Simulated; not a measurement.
# IO3, r2SCAN: a self-consistent calculation at fixed positions

Program: an electronic-structure code (development build), plane waves with its own PAW datasets. The system is an isolated atom, molecule or cluster in a periodic box.

## Input

Lengths are in Å, energies in eV and positions fractional. Keys for the starting density, mixing and convergence are left out.

```yaml
crystal:
  lattice:
    - [14.389027, 0.0, 0.0]
    - [0.0, 12.740548, 0.0]
    - [0.0, 0.0, 14.340709]
  atoms:
    - { symbol: I, position: [0.480800571, 0.488013522, 0.519177063] }
    - { symbol: O, position: [0.442731436, 0.451630404, 0.401236721] }
    - { symbol: O, position: [0.600110619, 0.466291228, 0.55464897] }
    - { symbol: O, position: [0.399889381, 0.548369596, 0.598763279] }
kpoints:
  mp_grid: { grid: [1, 1, 1], shift: [0.0, 0.0, 0.0] }
magnetization:
  spin_polarized: false
scf:
  occupations: { method: fermi_dirac }
  lower_state_search: "off"
hamiltonian:
  pseudopotentials: { kind: paw }
  xc: r2scan
basis:
  ecutwfc: 500
```

## Result

- Free energy: -9223.1092 eV per cell, -2305.7773 eV per atom (its zero depends on the PAW datasets)
- Energy extrapolated to zero smearing: -9223.0372 eV per cell
- Valence electrons: 35
- k-points at the start of the run: 1
- Spin: not polarised

Electrons near each atom are the smooth valence density's integral over a sphere (radii in Å: I 1.40, O 0.95). The spheres may overlap, only waves up to 11 Å⁻¹ are summed, and the values aren't ionic charges.

| Atom | Electrons |
|---|---|
| I 1 | 15.96 |
| O 2 | 5.56 |
| O 3 | 5.59 |
| O 4 | 5.60 |

Long-wave Fourier components of the smooth valence density, as its integral over the cell times exp(-iG·r), in electrons:

| h k l | d, Å | Re | Im |
|---|---|---|---|
| 1 0 0 | 14.389 | -31.4 | -4.07 |
| 0 0 1 | 14.341 | -31.5 | 3.96 |
| 0 1 0 | 12.741 | -33.4 | -2.47 |
| 1 0 1 | 10.158 | 28.2 | 0.09 |
| 1 0 -1 | 10.158 | 28.5 | 6.14 |
| 1 1 0 | 9.539 | 31.0 | 6.18 |
| 1 -1 0 | 9.539 | 28.9 | 1.37 |
| 0 1 1 | 9.525 | 28.5 | -1.47 |
| 0 1 -1 | 9.525 | 31.6 | 6.16 |
| 1 1 1 | 7.942 | -26.5 | -1.00 |
| 1 1 -1 | 7.942 | -29.5 | -9.28 |
| 1 -1 1 | 7.942 | -27.3 | 1.08 |
| 1 -1 -1 | 7.942 | -25.0 | -2.36 |
| 2 0 0 | 7.194 | 22.2 | 7.35 |

This state isn't known to be the ground state.
